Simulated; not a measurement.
# BPrPd3, PBE: a self-consistent calculation at fixed positions

Program: an electronic-structure code (development build), plane waves with its own PAW datasets. The cell matches entry 1511296 of the Crystallography Open Database, at 0.981 times its volume per atom.

## Input

Lengths are in Å, energies in eV and positions fractional. Keys for the starting density, mixing and convergence are left out.

```yaml
crystal:
  lattice:
    - [4.16757892, 0.0, 0.0]
    - [0.0, 4.16757892, 0.0]
    - [0.0, 0.0, 4.16757892]
  atoms:
    - { symbol: B, position: [0.5, 0.5, 0.5] }
    - { symbol: Pr, position: [0.0, 0.0, 0.0] }
    - { symbol: Pd, position: [0.0, 0.5, 0.5] }
    - { symbol: Pd, position: [0.5, 0.0, 0.5] }
    - { symbol: Pd, position: [0.5, 0.5, 0.0] }
kpoints:
  mp_grid: { grid: [4, 4, 4], shift: [0.5, 0.5, 0.5] }
magnetization:
  spin_polarized: true
scf:
  occupations: { method: fermi_dirac }
hamiltonian:
  pseudopotentials: { kind: paw }
  xc: pbe
basis:
  ecutwfc: 420
```

## Result

- Free energy: -28010.9157 eV per cell, -5602.1831 eV per atom (its zero depends on the PAW datasets)
- Energy extrapolated to zero smearing: -28010.7906 eV per cell
- Valence electrons: 70
- k-points at the start of the run: 4
- Spin: collinear
- Total spin moment of the cell: about 2.2 μB

Electrons near each atom are the smooth valence density's integral over a sphere (radii in Å: B 1.15, Pr 1.40, Pd 1.40). The spheres may overlap, only waves up to 11 Å⁻¹ are summed, and the values aren't ionic charges. The spin moments are the program's own, from other spheres that don't overlap.

| Atom | Electrons | Spin moment, μB |
|---|---|---|
| B 1 | 3.42 | 0.00 |
| Pr 2 | 10.62 | 2.06 |
| Pd 3 | 17.69 | 0.00 |
| Pd 4 | 17.69 | 0.00 |
| Pd 5 | 17.69 | 0.00 |

Long-wave Fourier components of the smooth valence density, as its integral over the cell times exp(-iG·r), in electrons:

| h k l | d, Å | Re | Im |
|---|---|---|---|
| 0 0 1 | 4.168 | -8.08 | 0.00 |
| 0 1 0 | 4.168 | -8.08 | 0.00 |
| 1 0 0 | 4.168 | -8.08 | 0.00 |
| 0 1 1 | 2.947 | -4.67 | 0.00 |
| 0 1 -1 | 2.947 | -4.67 | 0.00 |
| 1 0 1 | 2.947 | -4.67 | 0.00 |
| 1 0 -1 | 2.947 | -4.67 | 0.00 |
| 1 1 0 | 2.947 | -4.67 | 0.00 |
| 1 -1 0 | 2.947 | -4.67 | 0.00 |
| 1 1 1 | 2.406 | 31.2 | 0.00 |
| 1 1 -1 | 2.406 | 31.2 | 0.00 |
| 1 -1 1 | 2.406 | 31.2 | 0.00 |
| 1 -1 -1 | 2.406 | 31.2 | 0.00 |
| 0 0 2 | 2.084 | 26.8 | 0.00 |

This state isn't known to be the ground state. An open f shell has many self-consistent states, and a run often ends in a higher one.
